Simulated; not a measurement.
# NaCrSe2, a composed functional: a self-consistent calculation at fixed positions

Program: an electronic-structure code (development build), plane waves with its own PAW datasets. The cell matches entry 9012111 of the Crystallography Open Database, at 1.003 times its volume per atom.

## Input

Lengths are in Å, energies in eV and positions fractional. Keys for the starting density, mixing and convergence are left out.

```yaml
crystal:
  lattice:
    - [1.868078, 3.235599, 0.0]
    - [-1.868078, 3.235599, 0.0]
    - [0.0, -2.157066, 6.805693]
  atoms:
    - { symbol: Na, position: [0.5, 0.5, 0.5] }
    - { symbol: Cr, position: [0.0, 0.0, 0.0] }
    - { symbol: Se, position: [0.2656, 0.2656, 0.7968] }
    - { symbol: Se, position: [0.7344, 0.7344, 0.2032] }
kpoints:
  mp_grid: { grid: [6, 6, 3], shift: [0.5, 0.5, 0.0] }
magnetization:
  spin_polarized: false
scf:
  occupations: { method: fermi_dirac, width: 0.0142 }
  lower_state_search: "off"
hamiltonian:
  pseudopotentials: { kind: paw }
  xc: { exchange: r2scan, correlation: pbesol }
basis:
  ecutwfc: 500
```

## Result

- Free energy: -15847.1940 eV per cell, -3961.7985 eV per atom (its zero depends on the PAW datasets)
- Energy extrapolated to zero smearing: -15847.1919 eV per cell
- Valence electrons: 55
- k-points at the start of the run: 33
- Spin: not polarised

Electrons near each atom are the smooth valence density's integral over a sphere (radii in Å: Na 1.40, Cr 1.40, Se 1.40). The spheres may overlap, only waves up to 11 Å⁻¹ are summed, and the values aren't ionic charges.

| Atom | Electrons |
|---|---|
| Na 1 | 8.29 |
| Cr 2 | 13.18 |
| Se 3 | 15.17 |
| Se 4 | 15.17 |

Long-wave Fourier components of the smooth valence density, as its integral over the cell times exp(-iG·r), in electrons:

| h k l | d, Å | Re | Im |
|---|---|---|---|
| 0 0 1 | 6.806 | 13.0 | 0.00 |
| 0 0 2 | 3.403 | -2.68 | 0.00 |
| 1 0 0 | 3.196 | 0.68 | 0.00 |
| 0 1 0 | 3.196 | 0.68 | 0.00 |
| 1 1 -1 | 3.196 | 0.68 | 0.00 |
| 0 1 -1 | 3.084 | -5.63 | 0.00 |
| 1 0 -1 | 3.084 | -5.63 | 0.00 |
| 1 1 0 | 3.084 | -5.65 | 0.00 |
| 1 0 1 | 2.733 | 34.0 | 0.00 |
| 0 1 1 | 2.733 | 34.0 | 0.00 |
| 1 1 -2 | 2.733 | 34.1 | 0.00 |
| 0 1 -2 | 2.536 | -6.97 | 0.00 |
| 1 0 -2 | 2.536 | -6.97 | 0.00 |
| 1 1 1 | 2.536 | -7.03 | 0.00 |

This state isn't known to be the ground state.
